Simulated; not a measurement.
# Br2, r2SCAN: a self-consistent calculation at fixed positions

Program: an electronic-structure code (development build), plane waves with its own PAW datasets. The system is an isolated atom, molecule or cluster in a periodic box.

## Input

Lengths are in Å, energies in eV and positions fractional. Keys for the starting density, mixing and convergence are left out.

```yaml
crystal:
  lattice:
    - [10.650622, 0.0, 0.0]
    - [0.0, 13.81234, 0.0]
    - [0.0, 0.0, 10.472629]
  atoms:
    - { symbol: Br, position: [0.532968, 0.765082, 0.485072] }
    - { symbol: Br, position: [0.654062, 0.965085, 0.551804] }
kpoints:
  mp_grid: { grid: [1, 1, 1], shift: [0.0, 0.0, 0.0] }
magnetization:
  spin_polarized: false
scf:
  occupations: { method: gaussian, width: 0.1659 }
  lower_state_search: "off"
hamiltonian:
  pseudopotentials: { kind: paw }
  xc: r2scan
basis:
  ecutwfc: 500
```

## Result

- Free energy: -5583.5214 eV per cell, -2791.7607 eV per atom (its zero depends on the PAW datasets)
- Energy extrapolated to zero smearing: -5583.4887 eV per cell
- Valence electrons: 14
- k-points at the start of the run: 1
- Spin: not polarised

Electrons near each atom are the smooth valence density's integral over a sphere (radii in Å: Br 1.40). The spheres may overlap, only waves up to 11 Å⁻¹ are summed, and the values aren't ionic charges.

| Atom | Electrons |
|---|---|
| Br 1 | 5.71 |
| Br 2 | 5.71 |

Long-wave Fourier components of the smooth valence density, as its integral over the cell times exp(-iG·r), in electrons:

| h k l | d, Å | Re | Im |
|---|---|---|---|
| 0 1 0 | 13.812 | 7.21 | 8.17 |
| 1 0 0 | 10.651 | -10.0 | 6.68 |
| 0 0 1 | 10.473 | -12.6 | 1.46 |
| 1 1 0 | 8.434 | -6.51 | -1.73 |
| 1 -1 0 | 8.434 | -1.62 | 11.9 |
| 0 1 1 | 8.345 | -6.23 | -5.59 |
| 0 1 -1 | 8.345 | -6.45 | -9.28 |
| 1 0 1 | 7.467 | 7.62 | -6.47 |
| 1 0 -1 | 7.467 | 10.5 | -5.35 |
| 0 2 0 | 6.906 | -0.47 | 3.73 |
| 1 1 1 | 6.569 | 4.05 | 0.59 |
| 1 1 -1 | 6.569 | 7.50 | 2.96 |
| 1 -1 1 | 6.569 | 0.22 | -11.4 |
| 1 -1 -1 | 6.569 | 2.56 | -9.95 |

This state isn't known to be the ground state.
